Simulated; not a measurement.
# RhMn3N, r2SCAN0: a self-consistent calculation at fixed positions

Program: an electronic-structure code (development build), plane waves with its own PAW datasets. The cell matches entry 1009048 of the Crystallography Open Database, at 0.989 times its volume per atom.

## Input

Lengths are in Å, energies in eV and positions fractional. Keys for the starting density, mixing and convergence are left out.

```yaml
crystal:
  lattice:
    - [3.92285627, 0.0, 0.0]
    - [0.0, 3.92285627, 0.0]
    - [0.0, 0.0, 3.92285627]
  atoms:
    - { symbol: Rh, position: [0.0, 0.0, 0.0], spin: 1.0 }
    - { symbol: Mn, position: [0.0, 0.5, 0.5], spin: -4.5 }
    - { symbol: Mn, position: [0.5, 0.0, 0.5], spin: 4.5 }
    - { symbol: Mn, position: [0.5, 0.5, 0.0], spin: -4.5 }
    - { symbol: "N", position: [0.5, 0.5, 0.5] }
kpoints:
  mp_grid: { grid: [3, 3, 3], shift: [0, 0, 0] }
magnetization:
  spin_polarized: true
scf:
  occupations: { method: fermi_dirac }
hamiltonian:
  pseudopotentials: { kind: paw }
  xc: r2scan0
basis:
  ecutwfc: 500
```

## Result

The hybrid ran on the mesh above. Its free energy and density were then corrected to a 5×5×5 mesh, by adding the change that an r2SCAN run showed between the two meshes.

- Free energy: -18508.2144 eV per cell, -3701.6429 eV per atom (its zero depends on the PAW datasets)
- Valence electrons: 67
- k-points at the start of the run: 6
- Spin: collinear
- Total spin moment of the cell: about -4.4 μB

Electrons near each atom are the smooth valence density's integral over a sphere (radii in Å: Rh 1.40, Mn 1.40, N 1.02). The spheres may overlap, only waves up to 11 Å⁻¹ are summed, and the values aren't ionic charges. The spin moments are the program's own, from other spheres that don't overlap.

| Atom | Electrons | Spin moment, μB |
|---|---|---|
| Rh 1 | 16.45 | -0.17 |
| Mn 2 | 14.78 | -3.56 |
| Mn 3 | 14.79 | 3.46 |
| Mn 4 | 14.78 | -3.56 |
| N 5 | 5.28 | 0.05 |

Long-wave Fourier components of the smooth valence density, as its integral over the cell times exp(-iG·r), in electrons:

| h k l | d, Å | Re | Im |
|---|---|---|---|
| 0 0 1 | 3.923 | -2.83 | 0.00 |
| 0 1 0 | 3.923 | -2.89 | 0.00 |
| 1 0 0 | 3.923 | -2.83 | 0.00 |
| 0 1 1 | 2.774 | 3.37 | 0.00 |
| 0 1 -1 | 2.774 | 3.37 | 0.00 |
| 1 0 1 | 2.774 | 3.46 | 0.00 |
| 1 0 -1 | 2.774 | 3.46 | 0.00 |
| 1 1 0 | 2.774 | 3.37 | 0.00 |
| 1 -1 0 | 2.774 | 3.37 | 0.00 |
| 1 1 1 | 2.265 | 30.6 | 0.00 |
| 1 1 -1 | 2.265 | 30.6 | 0.00 |
| 1 -1 1 | 2.265 | 30.6 | 0.00 |
| 1 -1 -1 | 2.265 | 30.6 | 0.00 |
| 0 0 2 | 1.961 | 30.7 | 0.00 |

A later search on this cell and these settings reached a state 21 meV per atom lower, so the state above isn't the ground state.
